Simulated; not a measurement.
# C2HgH2S2, PBE: a self-consistent calculation at fixed positions

Program: an electronic-structure code (development build), plane waves with its own PAW datasets. The cell is a known structure type with other elements put in, at an estimated volume. It was generated, and needn't be a real material.

## Input

Lengths are in Å, energies in eV and positions fractional. Keys for the starting density, mixing and convergence are left out.

```yaml
crystal:
  lattice:
    - [0.0, 3.934001, 0.0]
    - [5.293674, -1.967, 0.0]
    - [0.576348, 0.0, -6.236491]
  atoms:
    - { symbol: C, position: [0.2597, 0.5194, 0.7739] }
    - { symbol: C, position: [0.7403, 0.4806, 0.2261] }
    - { symbol: Hg, position: [0.0, 0.0, 0.0] }
    - { symbol: H, position: [0.358, 0.716, 0.8362] }
    - { symbol: H, position: [0.642, 0.284, 0.1638] }
    - { symbol: S, position: [0.1269, 0.2538, 0.6778] }
    - { symbol: S, position: [0.8731, 0.7462, 0.3222] }
kpoints:
  mp_grid: { grid: [5, 4, 3], shift: [0.5, 0.0, 0.0] }
magnetization:
  spin_polarized: false
scf:
  occupations: { method: methfessel_paxton, width: 0.0956 }
  lower_state_search: "off"
hamiltonian:
  pseudopotentials: { kind: paw }
  xc: pbe
basis:
  ecutwfc: 420
```

## Result

- Free energy: -16143.8417 eV per cell, -2306.2631 eV per atom (its zero depends on the PAW datasets)
- Energy extrapolated to zero smearing: -16143.8423 eV per cell
- Valence electrons: 42
- k-points at the start of the run: 31
- Spin: not polarised

Electrons near each atom are the smooth valence density's integral over a sphere (radii in Å: C 1.06, Hg 1.40, H 0.66, S 1.32). The spheres may overlap, only waves up to 11 Å⁻¹ are summed, and the values aren't ionic charges.

| Atom | Electrons |
|---|---|
| C 1 | 4.00 |
| C 2 | 4.00 |
| Hg 3 | 18.79 |
| H 4 | 0.75 |
| H 5 | 0.75 |
| S 6 | 5.80 |
| S 7 | 5.80 |

Long-wave Fourier components of the smooth valence density, as its integral over the cell times exp(-iG·r), in electrons:

| h k l | d, Å | Re | Im |
|---|---|---|---|
| 0 0 1 | 6.237 | 15.3 | 0.00 |
| 0 1 0 | 5.271 | 9.52 | 0.00 |
| 0 1 1 | 4.222 | 19.5 | 0.00 |
| 0 1 -1 | 3.855 | 9.36 | 0.00 |
| 1 0 0 | 3.686 | 17.9 | 0.00 |
| 1 -1 0 | 3.686 | 17.9 | 0.00 |
| 1 0 1 | 3.219 | 20.5 | 0.00 |
| 1 -1 -1 | 3.219 | 20.5 | 0.00 |
| 1 0 -1 | 3.129 | 1.86 | 0.00 |
| 1 -1 1 | 3.129 | 1.87 | 0.00 |
| 0 0 2 | 3.118 | 4.49 | 0.00 |
| 0 1 2 | 2.799 | 11.4 | 0.00 |
| 0 2 0 | 2.636 | 9.96 | 0.00 |
| 1 1 0 | 2.621 | 9.83 | 0.00 |

This state isn't known to be the ground state.
